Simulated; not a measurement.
# F3Fe, a composed functional: a self-consistent calculation at fixed positions

Program: an electronic-structure code (development build), plane waves with its own PAW datasets. The cell is a known structure type with other elements put in, at an estimated volume. It was generated, and needn't be a real material.

## Input

Lengths are in Å, energies in eV and positions fractional. Keys for the starting density, mixing and convergence are left out.

```yaml
crystal:
  lattice:
    - [3.753048, 0.0, 0.0]
    - [0.0, 3.753048, 0.0]
    - [0.0, 0.0, 3.753048]
  atoms:
    - { symbol: F, position: [0.5, 0.0, 0.0] }
    - { symbol: F, position: [0.0, 0.5, 0.0] }
    - { symbol: F, position: [0.0, 0.0, 0.5] }
    - { symbol: Fe, position: [0.0, 0.0, 0.0], spin: 4.0 }
kpoints:
  mp_grid: { grid: [5, 5, 5], shift: [0, 0, 0] }
magnetization:
  spin_polarized: true
scf:
  occupations: { method: fermi_dirac }
hamiltonian:
  pseudopotentials: { kind: paw }
  xc:
    exchange: pbe
    correlation: pbe
    exx: [{ coeff: 0.245, omega: 0.971 }, { coeff: 0.126 }]
basis:
  ecutwfc: 420
```

## Result

- Free energy: -6905.0276 eV per cell, -1726.2569 eV per atom (its zero depends on the PAW datasets)
- Energy extrapolated to zero smearing: -6905.0276 eV per cell
- Valence electrons: 37
- k-points at the start of the run: 10
- Spin: collinear
- Total spin moment of the cell: about 5.0 μB

Electrons near each atom are the smooth valence density's integral over a sphere (radii in Å: F 0.96, Fe 1.40). The spheres may overlap, only waves up to 11 Å⁻¹ are summed, and the values aren't ionic charges. The spin moments are the program's own, from other spheres that don't overlap.

| Atom | Electrons | Spin moment, μB |
|---|---|---|
| F 1 | 6.82 | 0.17 |
| F 2 | 6.82 | 0.17 |
| F 3 | 6.82 | 0.17 |
| Fe 4 | 16.46 | 4.08 |

Long-wave Fourier components of the smooth valence density, as its integral over the cell times exp(-iG·r), in electrons:

| h k l | d, Å | Re | Im |
|---|---|---|---|
| 0 0 1 | 3.753 | 18.2 | 0.00 |
| 0 1 0 | 3.753 | 18.2 | 0.00 |
| 1 0 0 | 3.753 | 18.2 | 0.00 |
| 0 1 1 | 2.654 | 5.16 | 0.00 |
| 0 1 -1 | 2.654 | 5.16 | 0.00 |
| 1 0 1 | 2.654 | 5.16 | 0.00 |
| 1 0 -1 | 2.654 | 5.16 | 0.00 |
| 1 1 0 | 2.654 | 5.16 | 0.00 |
| 1 -1 0 | 2.654 | 5.16 | 0.00 |
| 1 1 1 | 2.167 | -4.12 | 0.00 |
| 1 1 -1 | 2.167 | -4.12 | 0.00 |
| 1 -1 1 | 2.167 | -4.12 | 0.00 |
| 1 -1 -1 | 2.167 | -4.12 | 0.00 |
| 0 0 2 | 1.877 | 19.1 | 0.00 |

This state isn't known to be the ground state.
